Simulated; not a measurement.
# ReCsSb2, a composed functional: a self-consistent calculation at fixed positions

Program: an electronic-structure code (development build), plane waves with its own PAW datasets. The cell is a known structure type with other elements put in, then strained and with its atoms displaced. It was generated, and needn't be a real material.

## Input

Lengths are in Å, energies in eV and positions fractional. Keys for the starting density, mixing and convergence are left out.

```yaml
crystal:
  lattice:
    - [5.165886, -0.044605, 0.027399]
    - [1.667867, 4.794183, -0.000337]
    - [1.724532, 1.172058, 4.776117]
  atoms:
    - { symbol: Re, position: [0.491491, 0.509275, 0.505749] }
    - { symbol: Cs, position: [0.024467, 0.971725, 0.006162] }
    - { symbol: Sb, position: [0.238966, 0.299745, 0.336129] }
    - { symbol: Sb, position: [0.664125, 0.720901, 0.706913] }
kpoints:
  mp_grid: { grid: [4, 4, 4], shift: [0.0, 0.5, 0.0] }
magnetization:
  spin_polarized: false
scf:
  occupations: { method: fermi_dirac }
  lower_state_search: "off"
hamiltonian:
  pseudopotentials: { kind: paw }
  xc: { exchange: { pbe: 0.11, rpw86: 0.89 }, correlation: lyp }
basis:
  ecutwfc: 420
```

## Result

- Free energy: -29680.8683 eV per cell, -7420.2171 eV per atom (its zero depends on the PAW datasets)
- Energy extrapolated to zero smearing: -29680.7873 eV per cell
- Valence electrons: 54
- k-points at the start of the run: 32
- Spin: not polarised

Electrons near each atom are the smooth valence density's integral over a sphere (radii in Å: Re 1.40, Cs 1.40, Sb 1.40). The spheres may overlap, only waves up to 11 Å⁻¹ are summed, and the values aren't ionic charges.

| Atom | Electrons |
|---|---|
| Re 1 | 13.80 |
| Cs 2 | 6.80 |
| Sb 3 | 13.26 |
| Sb 4 | 13.46 |

Long-wave Fourier components of the smooth valence density, as its integral over the cell times exp(-iG·r), in electrons:

| h k l | d, Å | Re | Im |
|---|---|---|---|
| 0 0 1 | 4.769 | -15.3 | 1.48 |
| 1 0 0 | 4.729 | -11.4 | -3.12 |
| 0 1 0 | 4.668 | -11.9 | 2.03 |
| 1 0 1 | 3.897 | -2.05 | -3.59 |
| 0 1 1 | 3.826 | -1.84 | 2.95 |
| 1 1 1 | 3.819 | 10.4 | 2.11 |
| 1 1 0 | 3.808 | -3.51 | -4.38 |
| 0 1 -1 | 2.996 | 28.7 | 1.69 |
| 1 0 -1 | 2.995 | 27.0 | 7.93 |
| 1 -1 0 | 2.985 | 27.5 | 6.44 |
| 1 -1 1 | 2.541 | -10.6 | -2.56 |
| 1 1 2 | 2.531 | 12.6 | -0.78 |
| 1 1 -1 | 2.521 | -5.80 | -0.49 |
| 1 -1 -1 | 2.520 | -10.1 | -4.56 |

This state isn't known to be the ground state.
